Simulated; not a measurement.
# F6Ti2, r2SCAN: a self-consistent calculation at fixed positions

Program: an electronic-structure code (development build), plane waves with its own PAW datasets. The cell matches entry 1540115 of the Crystallography Open Database, at 1.006 times its volume per atom.

## Input

Lengths are in Å, energies in eV and positions fractional. Keys for the starting density, mixing and convergence are left out.

```yaml
crystal:
  lattice:
    - [2.72185037, 1.57145809, 4.55565561]
    - [-2.72185037, 1.57145809, 4.55565561]
    - [0.0, -3.14292621, 4.55565561]
  atoms:
    - { symbol: F, position: [0.8103, 0.6897, 0.25], spin: 0.0 }
    - { symbol: F, position: [0.25, 0.8103, 0.6897], spin: 0.0 }
    - { symbol: F, position: [0.6897, 0.25, 0.8103], spin: 0.0 }
    - { symbol: F, position: [0.1897, 0.3103, 0.75], spin: 0.0 }
    - { symbol: F, position: [0.75, 0.1897, 0.3103], spin: 0.0 }
    - { symbol: F, position: [0.3103, 0.75, 0.1897], spin: 0.0 }
    - { symbol: Ti, position: [0.0, 0.0, 0.0], spin: 1.0 }
    - { symbol: Ti, position: [0.5, 0.5, 0.5], spin: 1.0 }
kpoints:
  mp_grid: { grid: [4, 4, 4], shift: [0.0, 0.0, 0.0] }
magnetization:
  spin_polarized: true
scf:
  occupations: { method: tetrahedron }
hamiltonian:
  pseudopotentials: { kind: paw }
  xc: r2scan
basis:
  ecutwfc: 500
```

## Result

- Free energy: -9879.0586 eV per cell, -1234.8823 eV per atom (its zero depends on the PAW datasets)
- Valence electrons: 66
- k-points at the start of the run: 36 (the crystal's symmetry wasn't imposed)
- Spin: collinear
- Total spin moment of the cell: about 2.0 μB

Electrons near each atom are the smooth valence density's integral over a sphere (radii in Å: F 0.96, Ti 1.40). The spheres may overlap, only waves up to 11 Å⁻¹ are summed, and the values aren't ionic charges. The spin moments are the program's own, from other spheres that don't overlap.

| Atom | Electrons | Spin moment, μB |
|---|---|---|
| F 1 | 6.78 | 0.00 |
| F 2 | 6.78 | 0.01 |
| F 3 | 6.78 | 0.00 |
| F 4 | 6.78 | 0.00 |
| F 5 | 6.78 | 0.01 |
| F 6 | 6.78 | 0.00 |
| Ti 7 | 11.49 | 0.73 |
| Ti 8 | 11.49 | 0.73 |

Long-wave Fourier components of the smooth valence density, as its integral over the cell times exp(-iG·r), in electrons:

| h k l | d, Å | Re | Im |
|---|---|---|---|
| 0 0 1 | 4.457 | -0.04 | 0.00 |
| 0 1 0 | 4.457 | 0.04 | 0.00 |
| 0 1 1 | 3.881 | 27.2 | 0.00 |
| 1 0 1 | 3.881 | 27.2 | 0.00 |
| 1 1 0 | 3.881 | 27.2 | 0.00 |
| 1 1 2 | 2.767 | 4.49 | 0.00 |
| 2 1 1 | 2.767 | 4.47 | 0.00 |
| 1 2 1 | 2.767 | 4.49 | 0.00 |
| 0 1 -1 | 2.722 | 1.48 | 0.00 |
| 1 0 -1 | 2.722 | 1.43 | 0.00 |
| 1 -1 0 | 2.722 | 1.43 | 0.00 |
| 2 1 2 | 2.365 | -0.14 | 0.00 |
| 2 2 1 | 2.365 | 0.14 | 0.00 |
| 0 1 2 | 2.337 | 13.2 | 0.00 |

This state isn't known to be the ground state.
